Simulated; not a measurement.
# Bi2O5C, a composed functional: a self-consistent calculation at fixed positions

Program: an electronic-structure code (development build), plane waves with its own PAW datasets. The cell is a crystal's, with a point defect. It was generated, and needn't be a real material.

## Input

Lengths are in Å, energies in eV and positions fractional. Keys for the starting density, mixing and convergence are left out.

```yaml
crystal:
  lattice:
    - [0.012166, 3.933522, 0.005483]
    - [3.944528, 0.012176, 0.00528]
    - [1.969006, 1.963142, -6.956164]
  atoms:
    - { symbol: Bi, position: [0.047242, 0.022924, 0.9861] }
    - { symbol: O, position: [0.703577, 0.70006, 0.619338] }
    - { symbol: C, position: [0.332834, 0.335546, 0.330378] }
    - { symbol: O, position: [0.612605, 0.130561, 0.763075] }
    - { symbol: Bi, position: [0.12068, 0.608693, 0.789988] }
    - { symbol: O, position: [0.579128, 0.32844, 0.388785] }
    - { symbol: O, position: [0.017964, 0.338574, 0.382574] }
    - { symbol: O, position: [0.430176, 0.416499, 0.115744] }
kpoints:
  mp_grid: { grid: [5, 5, 3], shift: [0.0, 0.5, 0.5] }
magnetization:
  spin_polarized: false
scf:
  occupations: { method: fermi_dirac }
  lower_state_search: "off"
hamiltonian:
  pseudopotentials: { kind: paw }
  xc:
    exchange: { pbe: { weight: 1.0, kappa: 1.033, mu: 0.1933 } }
    correlation: { pbe: { weight: 1.0, beta: 0.0698 } }
basis:
  ecutwfc: 420
```

## Result

- Free energy: -27770.7140 eV per cell, -3471.3393 eV per atom (its zero depends on the PAW datasets)
- Energy extrapolated to zero smearing: -27770.6462 eV per cell
- Valence electrons: 64
- k-points at the start of the run: 38
- Spin: not polarised

Electrons near each atom are the smooth valence density's integral over a sphere (radii in Å: Bi 1.40, O 0.95, C 1.06). The spheres may overlap, only waves up to 11 Å⁻¹ are summed, and the values aren't ionic charges.

| Atom | Electrons |
|---|---|
| Bi 1 | 13.18 |
| O 2 | 5.39 |
| C 3 | 6.35 |
| O 4 | 5.42 |
| Bi 5 | 13.19 |
| O 6 | 6.10 |
| O 7 | 6.04 |
| O 8 | 5.66 |

Long-wave Fourier components of the smooth valence density, as the integral over the cell of the density times exp(-iG·r), in electrons:

| h k l | d, Å | Re | Im |
|---|---|---|---|
| 0 0 1 | 6.962 | 6.36 | 8.89 |
| 0 1 0 | 3.798 | -6.72 | -7.62 |
| 0 1 1 | 3.792 | -4.42 | 5.38 |
| 1 0 0 | 3.788 | 5.84 | -3.91 |
| 1 0 1 | 3.783 | 6.59 | -3.22 |
| 0 0 2 | 3.481 | -2.63 | 8.78 |
| 0 1 -1 | 3.010 | 20.8 | -1.54 |
| 1 0 -1 | 3.005 | 8.95 | -13.5 |
| 0 1 2 | 3.002 | 18.7 | -3.53 |
| 1 0 2 | 2.997 | 10.3 | 9.54 |
| 1 1 1 | 2.794 | 4.19 | -0.91 |
| 1 -1 0 | 2.777 | 4.31 | -1.84 |
| 1 1 0 | 2.596 | 3.95 | 9.37 |
| 1 1 2 | 2.589 | 4.95 | -11.2 |

This state isn't known to be the ground state.
